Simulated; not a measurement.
# CaTiO3, ωPBEh: a self-consistent calculation at fixed positions

Program: an electronic-structure code (development build), plane waves with its own PAW datasets. The cell is strained, with displaced atoms. It was generated, and needn't be a real material.

## Input

Lengths are in Å, energies in eV and positions fractional. Keys for the starting density, mixing and convergence are left out.

```yaml
crystal:
  lattice:
    - [3.779057, -0.00956, 0.047543]
    - [-0.00956, 3.914881, 0.057855]
    - [0.047543, 0.057855, 4.001535]
  atoms:
    - { symbol: Ca, position: [0.983317, 0.976236, 0.011055] }
    - { symbol: Ti, position: [0.511765, 0.505561, 0.490062], spin: 1.0 }
    - { symbol: O, position: [0.989893, 0.498807, 0.495882] }
    - { symbol: O, position: [0.481437, 0.005349, 0.492789] }
    - { symbol: O, position: [0.506394, 0.49827, 0.992772] }
kpoints:
  mp_grid: { grid: [3, 3, 3], shift: [0, 0, 0] }
magnetization:
  spin_polarized: true
scf:
  occupations: { method: cold, width: 0.0802 }
hamiltonian:
  pseudopotentials: { kind: paw }
  xc: wpbeh
basis:
  ecutwfc: 420
```

## Result

The hybrid ran on the mesh above. Its free energy and density were then corrected to a 5×5×5 mesh, by adding the change that a PBE run showed between the two meshes.

- Free energy: -6029.2503 eV per cell, -1205.8501 eV per atom (its zero depends on the PAW datasets)
- Valence electrons: 40
- k-points at the start of the run: 14
- Spin: collinear, with every site's spin moment under 0.01 μB

Electrons near each atom are the smooth valence density's integral over a sphere (radii in Å: Ca 1.40, Ti 1.40, O 0.95). The spheres may overlap, only waves up to 11 Å⁻¹ are summed, and the values aren't ionic charges.

| Atom | Electrons |
|---|---|
| Ca 1 | 8.30 |
| Ti 2 | 12.08 |
| O 3 | 5.82 |
| O 4 | 5.76 |
| O 5 | 5.74 |

Long-wave Fourier components of the smooth valence density, as its integral over the cell times exp(-iG·r), in electrons:

| h k l | d, Å | Re | Im |
|---|---|---|---|
| 0 0 1 | 3.999 | -6.95 | -1.16 |
| 0 1 0 | 3.914 | -6.98 | 1.04 |
| 1 0 0 | 3.778 | -6.82 | 1.26 |
| 0 1 1 | 2.839 | 7.67 | 0.46 |
| 1 0 1 | 2.781 | 7.50 | 0.38 |
| 0 1 -1 | 2.757 | 7.35 | 0.90 |
| 1 -1 0 | 2.726 | 7.44 | -1.60 |
| 1 0 -1 | 2.713 | 7.24 | 0.49 |
| 1 1 0 | 2.711 | 7.18 | -0.22 |
| 1 1 1 | 2.284 | 9.47 | 1.93 |
| 1 -1 -1 | 2.255 | 9.41 | 0.81 |
| 1 -1 1 | 2.249 | 9.29 | 0.37 |
| 1 1 -1 | 2.205 | 9.00 | 2.25 |
| 0 0 2 | 2.000 | 17.4 | 0.81 |

This state isn't known to be the ground state. A hybrid can settle in a wrong state on a partly filled d or f shell, so these values are doubtful.
